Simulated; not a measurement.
# Mn4Ge2O8, a composed functional: a self-consistent calculation at fixed positions

Program: an electronic-structure code (development build), plane waves with its own PAW datasets. The cell matches entry 9000262 of the Crystallography Open Database, at 1.040 times its volume per atom.

## Input

Lengths are in Å, energies in eV and positions fractional. Keys for the starting density, mixing and convergence are left out.

```yaml
crystal:
  lattice:
    - [5.331136, 0.0, 0.0]
    - [0.0, 9.395848, 0.0]
    - [0.0, 0.0, 2.992812]
  atoms:
    - { symbol: Mn, position: [0.0622, 0.3222, 0.5] }
    - { symbol: Mn, position: [0.9378, 0.6778, 0.5] }
    - { symbol: Mn, position: [0.5622, 0.1778, 0.5] }
    - { symbol: Mn, position: [0.4378, 0.8222, 0.5] }
    - { symbol: Ge, position: [0.0, 0.0, 0.0] }
    - { symbol: Ge, position: [0.5, 0.5, 0.0] }
    - { symbol: O, position: [0.2295, 0.0433, 0.5] }
    - { symbol: O, position: [0.7705, 0.9567, 0.5] }
    - { symbol: O, position: [0.7295, 0.4567, 0.5] }
    - { symbol: O, position: [0.2705, 0.5433, 0.5] }
    - { symbol: O, position: [0.3722, 0.3141, 0.0] }
    - { symbol: O, position: [0.6278, 0.6859, 0.0] }
    - { symbol: O, position: [0.8722, 0.1859, 0.0] }
    - { symbol: O, position: [0.1278, 0.8141, 0.0] }
kpoints:
  mp_grid: { grid: [4, 2, 6], shift: [0.5, 0.0, 0.5] }
magnetization:
  spin_polarized: false
scf:
  occupations: { method: fermi_dirac }
  lower_state_search: "off"
hamiltonian:
  pseudopotentials: { kind: paw }
  xc: { exchange: { b88: 0.31, pbe: 0.69 }, correlation: vwn5 }
basis:
  ecutwfc: 420
```

## Result

- Free energy: -28976.3557 eV per cell, -2069.7397 eV per atom (its zero depends on the PAW datasets)
- Energy extrapolated to zero smearing: -28975.9859 eV per cell
- Valence electrons: 136
- k-points at the start of the run: 12
- Spin: not polarised

Electrons near each atom are the smooth valence density's integral over a sphere (radii in Å: Mn 1.40, Ge 1.40, O 0.95). The spheres may overlap, only waves up to 11 Å⁻¹ are summed, and the values aren't ionic charges.

| Atom | Electrons |
|---|---|
| Mn 1 | 14.21 |
| Mn 2 | 14.21 |
| Mn 3 | 14.21 |
| Mn 4 | 14.21 |
| Ge 5 | 14.09 |
| Ge 6 | 14.09 |
| O 7 | 5.72 |
| O 8 | 5.72 |
| O 9 | 5.72 |
| O 10 | 5.72 |
| O 11 | 5.70 |
| O 12 | 5.70 |
| O 13 | 5.70 |
| O 14 | 5.70 |

Long-wave Fourier components of the smooth valence density, as the integral over the cell of the density times exp(-iG·r), in electrons:

| h k l | d, Å | Re | Im |
|---|---|---|---|
| 0 2 0 | 4.698 | -4.48 | 0.00 |
| 1 1 0 | 4.637 | 11.0 | 0.00 |
| 1 -1 0 | 4.637 | 11.0 | 0.00 |
| 1 2 0 | 3.525 | 13.6 | 0.00 |
| 1 -2 0 | 3.525 | -13.6 | 0.00 |
| 0 0 1 | 2.993 | -22.5 | 0.00 |
| 1 3 0 | 2.700 | 43.8 | 0.00 |
| 1 -3 0 | 2.700 | 43.8 | 0.00 |
| 2 0 0 | 2.666 | 28.8 | 0.00 |
| 2 1 0 | 2.564 | -10.3 | 0.00 |
| 2 -1 0 | 2.564 | 10.3 | 0.00 |
| 0 2 1 | 2.524 | 15.6 | 0.00 |
| 0 2 -1 | 2.524 | 15.6 | 0.00 |
| 1 1 1 | 2.514 | 34.5 | 0.00 |

This state isn't known to be the ground state. Spin polarisation was switched off, and a magnetic state may lie much lower.
